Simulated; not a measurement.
# Rh2MnSn, PBE: a self-consistent calculation at fixed positions

Program: an electronic-structure code (development build), plane waves with its own PAW datasets. The cell matches entry 1522970 of the Crystallography Open Database, at 0.988 times its volume per atom.

## Input

Lengths are in Å, energies in eV and positions fractional. Keys for the starting density, mixing and convergence are left out.

```yaml
crystal:
  lattice:
    - [0.0, 3.113044, 3.113044]
    - [3.113044, 0.0, 3.113044]
    - [3.113044, 3.113044, 0.0]
  atoms:
    - { symbol: Rh, position: [0.25, 0.25, 0.25] }
    - { symbol: Rh, position: [0.75, 0.75, 0.75] }
    - { symbol: Mn, position: [0.0, 0.0, 0.0] }
    - { symbol: Sn, position: [0.5, 0.5, 0.5] }
kpoints:
  mp_grid: { grid: [5, 5, 5], shift: [0.0, 0.0, 0.0] }
magnetization:
  spin_polarized: false
scf:
  occupations: { method: fermi_dirac }
  lower_state_search: "off"
hamiltonian:
  pseudopotentials: { kind: paw }
  xc: pbe
basis:
  ecutwfc: 420
```

## Result

- Free energy: -22728.6154 eV per cell, -5682.1539 eV per atom (its zero depends on the PAW datasets)
- Energy extrapolated to zero smearing: -22728.4284 eV per cell
- Valence electrons: 63
- k-points at the start of the run: 10
- Spin: not polarised

Electrons near each atom are the smooth valence density's integral over a sphere (radii in Å: Rh 1.40, Mn 1.40, Sn 1.40). The spheres may overlap, only waves up to 11 Å⁻¹ are summed, and the values aren't ionic charges.

| Atom | Electrons |
|---|---|
| Rh 1 | 16.37 |
| Rh 2 | 16.37 |
| Mn 3 | 14.48 |
| Sn 4 | 12.54 |

Long-wave Fourier components of the smooth valence density, as its integral over the cell times exp(-iG·r), in electrons:

| h k l | d, Å | Re | Im |
|---|---|---|---|
| 0 0 1 | 3.595 | 2.13 | 0.00 |
| 0 1 0 | 3.595 | 2.13 | 0.00 |
| 1 0 0 | 3.595 | 2.13 | 0.00 |
| 1 1 1 | 3.595 | 2.13 | 0.00 |
| 0 1 1 | 3.113 | -3.08 | 0.00 |
| 1 0 1 | 3.113 | -3.08 | 0.00 |
| 1 1 0 | 3.113 | -3.08 | 0.00 |
| 0 1 -1 | 2.201 | 29.4 | 0.00 |
| 1 0 -1 | 2.201 | 29.4 | 0.00 |
| 1 1 2 | 2.201 | 29.4 | 0.00 |
| 1 -1 0 | 2.201 | 29.4 | 0.00 |
| 1 2 1 | 2.201 | 29.4 | 0.00 |
| 2 1 1 | 2.201 | 29.4 | 0.00 |
| 0 1 2 | 1.877 | 2.21 | 0.00 |

This state isn't known to be the ground state.
